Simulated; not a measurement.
# Sb4Y4Ca2H2Br2, a composed functional: a self-consistent calculation at fixed positions

Program: an electronic-structure code (development build), plane waves with its own PAW datasets. The cell is a stack of two films. It was generated, and needn't be a real material.

## Input

Lengths are in Å, energies in eV and positions fractional. Keys for the starting density, mixing and convergence are left out.

```yaml
crystal:
  lattice:
    - [3.813498, -0.009493, 0.048396]
    - [0.009493, -3.852968, -0.005469]
    - [0.264299, 0.029865, 20.63453]
  atoms:
    - { symbol: Sb, position: [0.968344, 0.854844, 0.034855] }
    - { symbol: Sb, position: [0.968672, 0.823643, 0.178711] }
    - { symbol: Sb, position: [0.965944, 0.84224, 0.322941] }
    - { symbol: Sb, position: [0.975218, 0.833149, 0.465712] }
    - { symbol: "Y", position: [0.457877, 0.341771, 0.105968] }
    - { symbol: "Y", position: [0.470403, 0.321698, 0.250359] }
    - { symbol: "Y", position: [0.470027, 0.347549, 0.396739] }
    - { symbol: "Y", position: [0.459837, 0.339291, 0.539429] }
    - { symbol: Ca, position: [0.6439, 0.722946, 0.852489] }
    - { symbol: Ca, position: [0.159192, 0.225199, 0.743741] }
    - { symbol: H, position: [0.146259, 0.723772, 0.797286] }
    - { symbol: H, position: [0.662009, 0.215418, 0.799666] }
    - { symbol: Br, position: [0.653961, 0.720295, 0.669628] }
    - { symbol: Br, position: [0.157151, 0.213204, 0.929118] }
kpoints:
  mp_grid: { grid: [5, 5, 1], shift: [0.0, 0.0, 0.0] }
magnetization:
  spin_polarized: false
scf:
  occupations: { method: fermi_dirac }
  lower_state_search: "off"
hamiltonian:
  pseudopotentials: { kind: paw }
  xc:
    exchange: { pbe: { weight: 1.0, kappa: 0.84, mu: 0.1862 } }
    correlation: lda
basis:
  ecutwfc: 420
```

## Result

- Free energy: -50855.5535 eV per cell, -3632.5395 eV per atom (its zero depends on the PAW datasets)
- Energy extrapolated to zero smearing: -50855.4559 eV per cell
- Valence electrons: 140
- k-points at the start of the run: 13
- Spin: not polarised

Electrons near each atom are the smooth valence density's integral over a sphere (radii in Å: Sb 1.40, Y 1.40, Ca 1.40, H 0.66, Br 1.40). The spheres may overlap, only waves up to 11 Å⁻¹ are summed, and the values aren't ionic charges.

| Atom | Electrons |
|---|---|
| Sb 1 | 13.33 |
| Sb 2 | 13.48 |
| Sb 3 | 13.47 |
| Sb 4 | 13.46 |
| Y 5 | 9.09 |
| Y 6 | 9.19 |
| Y 7 | 9.22 |
| Y 8 | 8.99 |
| Ca 9 | 8.48 |
| Ca 10 | 8.50 |
| H 11 | 0.73 |
| H 12 | 0.73 |
| Br 13 | 6.16 |
| Br 14 | 6.20 |

Long-wave Fourier components of the smooth valence density, as its integral over the cell times exp(-iG·r), in electrons:

| h k l | d, Å | Re | Im |
|---|---|---|---|
| 0 0 1 | 20.629 | -1.75 | -25.8 |
| 0 0 2 | 10.315 | -0.64 | 4.16 |
| 0 0 3 | 6.877 | -8.58 | -13.5 |
| 0 0 4 | 5.157 | 6.95 | -1.54 |
| 0 0 5 | 4.126 | -7.62 | -3.98 |
| 0 1 0 | 3.853 | 8.44 | 13.2 |
| 1 0 0 | 3.812 | 15.0 | 1.77 |
| 0 1 -1 | 3.789 | -3.47 | 8.91 |
| 0 1 1 | 3.785 | 13.1 | -1.91 |
| 1 0 1 | 3.766 | 8.65 | -10.4 |
| 1 0 -1 | 3.732 | 4.73 | 11.0 |
| 0 1 -2 | 3.613 | 5.20 | 1.13 |
| 1 0 2 | 3.606 | 2.49 | 2.24 |
| 0 1 2 | 3.606 | -0.69 | 4.96 |

This state isn't known to be the ground state.
